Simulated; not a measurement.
# Fe2F2Si2, r2SCANh: a self-consistent calculation at fixed positions

Program: an electronic-structure code (development build), plane waves with its own PAW datasets. The cell is a known structure type with other elements put in, at an estimated volume. It was generated, and needn't be a real material.

## Input

Lengths are in Å, energies in eV and positions fractional. Keys for the starting density, mixing and convergence are left out.

```yaml
crystal:
  lattice:
    - [3.45802492, 0.0, 0.0]
    - [0.0, 3.45802492, 0.0]
    - [0.0, 0.0, 7.79038055]
  atoms:
    - { symbol: Fe, position: [0.0, 0.5, 0.27], spin: 4.0 }
    - { symbol: Fe, position: [0.5, 0.0, 0.73], spin: 4.0 }
    - { symbol: F, position: [0.0, 0.5, 0.625], spin: 0.0 }
    - { symbol: F, position: [0.5, 0.0, 0.375], spin: 0.0 }
    - { symbol: Si, position: [0.0, 0.0, 0.0], spin: 0.0 }
    - { symbol: Si, position: [0.5, 0.5, 0.0], spin: 0.0 }
kpoints:
  mp_grid: { grid: [3, 3, 1], shift: [0, 0, 0] }
magnetization:
  spin_polarized: true
scf:
  occupations: { method: gaussian, width: 0.0215 }
hamiltonian:
  pseudopotentials: { kind: paw }
  xc: r2scanh
basis:
  ecutwfc: 500
```

## Result

The hybrid ran on the mesh above. Its density was then corrected to a 5×5×3 mesh, by adding the change that an r2SCAN run showed between the two meshes.

- Free energy: -11864.7062 eV per cell, -1977.4510 eV per atom (its zero depends on the PAW datasets)
- Energy extrapolated to zero smearing: -11864.7062 eV per cell
- Valence electrons: 54
- k-points at the start of the run: 3
- Spin: collinear
- Total spin moment of the cell: about 7.0 μB

Electrons near each atom are the smooth valence density's integral over a sphere (radii in Å: Fe 1.40, F 0.96, Si 1.40). The spheres may overlap, only waves up to 11 Å⁻¹ are summed, and the values aren't ionic charges. The spin moments are the program's own, from other spheres that don't overlap.

| Atom | Electrons | Spin moment, μB |
|---|---|---|
| Fe 1 | 14.77 | 3.46 |
| Fe 2 | 14.77 | 3.46 |
| F 3 | 6.66 | 0.05 |
| F 4 | 6.66 | 0.05 |
| Si 5 | 3.57 | 0.02 |
| Si 6 | 3.57 | 0.02 |

Long-wave Fourier components of the smooth valence density, as its integral over the cell times exp(-iG·r), in electrons:

| h k l | d, Å | Re | Im |
|---|---|---|---|
| 0 0 1 | 7.790 | -6.68 | 0.00 |
| 0 0 2 | 3.895 | -21.0 | 0.00 |
| 0 1 1 | 3.161 | 0.00 | 15.0 |
| 0 1 -1 | 3.161 | 0.00 | -15.0 |
| 1 0 1 | 3.161 | 0.00 | -15.0 |
| 1 0 -1 | 3.161 | 0.00 | 15.0 |
| 0 0 3 | 2.597 | 15.6 | 0.00 |
| 0 1 2 | 2.586 | 0.00 | 5.19 |
| 0 1 -2 | 2.586 | 0.00 | -5.19 |
| 1 0 2 | 2.586 | 0.00 | -5.19 |
| 1 0 -2 | 2.586 | 0.00 | 5.19 |
| 1 1 0 | 2.445 | -28.6 | 0.00 |
| 1 -1 0 | 2.445 | -28.6 | 0.00 |
| 1 1 1 | 2.333 | 9.53 | 0.00 |

This state isn't known to be the ground state. A hybrid can settle in a wrong state on a partly filled d or f shell, so these values are doubtful.
